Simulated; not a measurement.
# RuW, a composed functional: a self-consistent calculation at fixed positions

Program: an electronic-structure code (development build), plane waves with its own PAW datasets. The cell is a known structure type with other elements put in, then strained and with its atoms displaced. It was generated, and needn't be a real material.

## Input

Lengths are in Å, energies in eV and positions fractional. Keys for the starting density, mixing and convergence are left out.

```yaml
crystal:
  lattice:
    - [3.067849, 0.004515, -0.001854]
    - [0.004515, 3.06602, 0.001523]
    - [-0.001854, 0.001523, 3.063567]
  atoms:
    - { symbol: Ru, position: [0.472565, 0.489697, 0.528189], spin: 2.0 }
    - { symbol: W, position: [0.017982, 0.98513, 0.991992], spin: 1.0 }
kpoints:
  mp_grid: { grid: [6, 6, 6], shift: [0, 0, 0] }
magnetization:
  spin_polarized: true
scf:
  occupations: { method: fermi_dirac }
hamiltonian:
  pseudopotentials: { kind: paw }
  xc:
    exchange: pbe
    correlation: pbe
    exx: { coeff: 0.109, omega: 0.131 }
basis:
  ecutwfc: 420
```

## Result

- Free energy: -16263.7740 eV per cell, -8131.8870 eV per atom (its zero depends on the PAW datasets)
- Energy extrapolated to zero smearing: -16263.7468 eV per cell
- Valence electrons: 30
- k-points at the start of the run: 112
- Spin: collinear
- Total spin moment of the cell: about 0.8 μB

Electrons near each atom are the smooth valence density's integral over a sphere (radii in Å: Ru 1.40, W 1.40). The spheres may overlap, only waves up to 11 Å⁻¹ are summed, and the values aren't ionic charges. The spin moments are the program's own, from other spheres that don't overlap.

| Atom | Electrons | Spin moment, μB |
|---|---|---|
| Ru 1 | 15.64 | 0.56 |
| W 2 | 12.72 | 0.14 |

Long-wave Fourier components of the smooth valence density, as its integral over the cell times exp(-iG·r), in electrons:

| h k l | d, Å | Re | Im |
|---|---|---|---|
| 1 0 0 | 3.068 | -2.25 | -2.59 |
| 0 1 0 | 3.066 | -2.37 | 0.07 |
| 0 0 1 | 3.064 | -2.21 | 2.16 |
| 1 1 0 | 2.172 | 10.9 | 1.45 |
| 1 0 -1 | 2.169 | 10.6 | 1.50 |
| 0 1 1 | 2.168 | 10.9 | -0.09 |
| 1 0 1 | 2.167 | 11.0 | -0.31 |
| 0 1 -1 | 2.166 | 10.8 | 1.75 |
| 1 -1 0 | 2.166 | 10.9 | -0.22 |
| 1 1 -1 | 1.772 | -1.22 | -2.03 |
| 1 1 1 | 1.772 | -1.60 | -0.18 |
| 1 -1 -1 | 1.770 | -1.51 | -2.01 |
| 1 -1 1 | 1.767 | -1.62 | -0.14 |
| 2 0 0 | 1.534 | 4.94 | 0.68 |

This state isn't known to be the ground state.
